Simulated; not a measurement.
# Au3Sm3In3, a composed functional: a self-consistent calculation at fixed positions

Program: an electronic-structure code (development build), plane waves with its own PAW datasets. The cell is a crystal's, with a point defect. It was generated, and needn't be a real material.

## Input

Lengths are in Å, energies in eV and positions fractional. Keys for the starting density, mixing and convergence are left out.

```yaml
crystal:
  lattice:
    - [3.832636, 6.655821, 0.052198]
    - [-3.743923, 6.604603, 0.051688]
    - [0.000267, 0.031427, 3.907211]
  atoms:
    - { symbol: Au, position: [0.333544, 0.331106, 0.97437] }
    - { symbol: Au, position: [0.682831, 0.65691, 0.012989] }
    - { symbol: Sm, position: [0.263841, 0.755648, 0.023377] }
    - { symbol: In, position: [0.761538, 0.013117, 0.032297] }
    - { symbol: In, position: [0.019208, 0.221729, 0.003162] }
    - { symbol: Sm, position: [0.586579, 0.419876, 0.521356] }
    - { symbol: In, position: [0.412452, 0.003205, 0.512872] }
    - { symbol: Sm, position: [0.005356, 0.600574, 0.47052] }
    - { symbol: Au, position: [0.006637, 0.981746, 0.561197] }
kpoints:
  mp_grid: { grid: [3, 3, 5], shift: [0.0, 0.0, 0.0] }
magnetization:
  spin_polarized: false
scf:
  occupations: { method: gaussian, width: 0.1253 }
  lower_state_search: "off"
hamiltonian:
  pseudopotentials: { kind: paw }
  xc: { exchange: rpw86, correlation: lda }
basis:
  ecutwfc: 420
```

## Result

- Free energy: -82191.4411 eV per cell, -9132.3823 eV per atom (its zero depends on the PAW datasets)
- Energy extrapolated to zero smearing: -82191.3697 eV per cell
- Valence electrons: 144
- k-points at the start of the run: 23
- Spin: not polarised

Electrons near each atom are the smooth valence density's integral over a sphere (radii in Å: Au 1.40, Sm 1.40, In 1.40). The spheres may overlap, only waves up to 11 Å⁻¹ are summed, and the values aren't ionic charges.

| Atom | Electrons |
|---|---|
| Au 1 | 18.04 |
| Au 2 | 18.03 |
| Sm 3 | 14.12 |
| In 4 | 11.76 |
| In 5 | 11.72 |
| Sm 6 | 13.88 |
| In 7 | 11.52 |
| Sm 8 | 13.86 |
| Au 9 | 18.35 |

Long-wave Fourier components of the smooth valence density, as the integral over the cell of the density times exp(-iG·r), in electrons:

| h k l | d, Å | Re | Im |
|---|---|---|---|
| 1 1 0 | 6.629 | 8.33 | 1.91 |
| 1 0 0 | 6.616 | 4.67 | -2.96 |
| 0 1 0 | 6.540 | 1.31 | 4.14 |
| 0 0 1 | 3.907 | 13.5 | 2.99 |
| 2 1 0 | 3.840 | 17.5 | 1.90 |
| 1 2 0 | 3.795 | 22.0 | 1.10 |
| 1 -1 0 | 3.788 | 22.3 | -6.41 |
| 1 1 1 | 3.389 | -9.23 | 1.33 |
| 1 0 1 | 3.376 | -6.87 | -0.82 |
| 0 1 1 | 3.366 | -2.61 | 1.64 |
| 1 0 -1 | 3.353 | -12.5 | -1.99 |
| 1 1 -1 | 3.343 | -8.74 | -8.20 |
| 0 1 -1 | 3.342 | -12.4 | -5.51 |
| 2 2 0 | 3.315 | 9.91 | -1.41 |

This state isn't known to be the ground state. Spin polarisation was switched off, and a magnetic state may lie much lower.
